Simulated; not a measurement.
# TmSe2Cs, PBE: a self-consistent calculation at fixed positions

Program: an electronic-structure code (development build), plane waves with its own PAW datasets. The cell is a known structure type with other elements put in, then strained and with its atoms displaced. It was generated, and needn't be a real material.

## Input

Lengths are in Å, energies in eV and positions fractional. Keys for the starting density, mixing and convergence are left out.

```yaml
crystal:
  lattice:
    - [1.932872, 3.648519, -0.034699]
    - [-1.976064, 3.673456, 0.065659]
    - [-2.151714, 1.266644, 7.972527]
  atoms:
    - { symbol: Tm, position: [0.485067, 0.002262, 0.497213] }
    - { symbol: Se, position: [0.209452, 0.552848, 0.69138] }
    - { symbol: Se, position: [0.770005, 0.463647, 0.308149] }
    - { symbol: Cs, position: [0.989823, 0.002342, 0.996764] }
kpoints:
  mp_grid: { grid: [5, 6, 3], shift: [0.5, 0.0, 0.0] }
magnetization:
  spin_polarized: false
scf:
  occupations: { method: fermi_dirac }
  lower_state_search: "off"
hamiltonian:
  pseudopotentials: { kind: paw }
  xc: pbe
basis:
  ecutwfc: 420
```

## Result

- Free energy: -29525.9007 eV per cell, -7381.4752 eV per atom (its zero depends on the PAW datasets)
- Energy extrapolated to zero smearing: -29525.6995 eV per cell
- Valence electrons: 64
- k-points at the start of the run: 46
- Spin: not polarised

Electrons near each atom are the smooth valence density's integral over a sphere (radii in Å: Tm 1.40, Se 1.40, Cs 1.40). The spheres may overlap, only waves up to 11 Å⁻¹ are summed, and the values aren't ionic charges.

| Atom | Electrons |
|---|---|
| Tm 1 | 20.93 |
| Se 2 | 15.14 |
| Se 3 | 15.17 |
| Cs 4 | 6.72 |

Long-wave Fourier components of the smooth valence density, as its integral over the cell times exp(-iG·r), in electrons:

| h k l | d, Å | Re | Im |
|---|---|---|---|
| 0 0 1 | 7.910 | -24.8 | -0.24 |
| 0 0 2 | 3.955 | 3.57 | 0.76 |
| 1 1 0 | 3.614 | -10.9 | -1.15 |
| 1 1 1 | 3.506 | -2.22 | 1.60 |
| 0 1 1 | 3.450 | -11.0 | -0.14 |
| 1 0 0 | 3.374 | -8.46 | -1.04 |
| 1 0 -1 | 3.329 | -2.74 | -0.02 |
| 0 1 0 | 3.282 | -2.16 | 0.87 |
| 1 1 -1 | 3.104 | 39.3 | 1.32 |
| 0 1 2 | 3.055 | 38.9 | -0.57 |
| 1 0 1 | 2.919 | 36.4 | 3.15 |
| 1 1 2 | 2.910 | 0.31 | -1.32 |
| 1 0 -2 | 2.833 | -1.72 | -0.17 |
| 0 1 -1 | 2.736 | -0.13 | -0.27 |

This state isn't known to be the ground state.
